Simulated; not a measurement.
# In8Yb2Co2, r2SCAN: a self-consistent calculation at fixed positions

Program: an electronic-structure code (development build), plane waves with its own PAW datasets. The cell is a known structure type with other elements put in, at an estimated volume. It was generated, and needn't be a real material.

## Input

Lengths are in Å, energies in eV and positions fractional. Keys for the starting density, mixing and convergence are left out.

```yaml
crystal:
  lattice:
    - [4.352686, 0.0, 0.0]
    - [2.176343, -8.217452, 0.0]
    - [0.0, 0.0, -7.203013]
  atoms:
    - { symbol: In, position: [0.5, 0.0, 0.0] }
    - { symbol: In, position: [0.5, 0.0, 0.5] }
    - { symbol: In, position: [0.92806, 0.14388, 0.75] }
    - { symbol: In, position: [0.07194, 0.85612, 0.25] }
    - { symbol: Yb, position: [0.12458, 0.75084, 0.75] }
    - { symbol: Yb, position: [0.87542, 0.24916, 0.25] }
    - { symbol: In, position: [0.31304, 0.37392, 0.95156] }
    - { symbol: In, position: [0.68696, 0.62608, 0.45156] }
    - { symbol: In, position: [0.68696, 0.62608, 0.04844] }
    - { symbol: In, position: [0.31304, 0.37392, 0.54844] }
    - { symbol: Co, position: [0.77398, 0.45204, 0.75] }
    - { symbol: Co, position: [0.22602, 0.54796, 0.25] }
kpoints:
  mp_grid: { grid: [4, 3, 3], shift: [0.5, 0.0, 0.5] }
magnetization:
  spin_polarized: false
scf:
  occupations: { method: cold, width: 0.2476 }
  lower_state_search: standard
hamiltonian:
  pseudopotentials: { kind: paw }
  xc: r2scan
basis:
  ecutwfc: 500
```

## Result

- Free energy: -82771.8636 eV per cell, -6897.6553 eV per atom (its zero depends on the PAW datasets)
- Energy extrapolated to zero smearing: -82772.0710 eV per cell
- Valence electrons: 186
- k-points at the start of the run: 12
- Spin: not polarised

Electrons near each atom are the smooth valence density's integral over a sphere (radii in Å: In 1.40, Yb 1.40, Co 1.39). The spheres may overlap, only waves up to 11 Å⁻¹ are summed, and the values aren't ionic charges.

| Atom | Electrons |
|---|---|
| In 1 | 11.49 |
| In 2 | 11.49 |
| In 3 | 11.57 |
| In 4 | 11.57 |
| Yb 5 | 21.99 |
| Yb 6 | 21.99 |
| In 7 | 11.65 |
| In 8 | 11.65 |
| In 9 | 11.65 |
| In 10 | 11.65 |
| Co 11 | 16.80 |
| Co 12 | 16.80 |

Long-wave Fourier components of the smooth valence density, as its integral over the cell times exp(-iG·r), in electrons:

| h k l | d, Å | Re | Im |
|---|---|---|---|
| 0 1 0 | 8.217 | -25.8 | 0.00 |
| 0 1 1 | 5.417 | -6.54 | 0.00 |
| 0 1 -1 | 5.417 | 6.54 | 0.00 |
| 1 0 0 | 4.208 | 14.9 | 0.00 |
| 1 1 0 | 4.208 | 14.9 | 0.00 |
| 0 2 0 | 4.109 | -0.38 | 0.00 |
| 1 0 1 | 3.633 | 0.18 | 0.00 |
| 1 0 -1 | 3.633 | -0.18 | 0.00 |
| 1 1 1 | 3.633 | -0.18 | 0.00 |
| 1 1 -1 | 3.633 | 0.18 | 0.00 |
| 0 0 2 | 3.602 | -35.2 | 0.00 |
| 0 2 1 | 3.569 | -9.47 | 0.00 |
| 0 2 -1 | 3.569 | 9.47 | 0.00 |
| 1 2 0 | 3.408 | -18.4 | 0.00 |

This state isn't known to be the ground state.
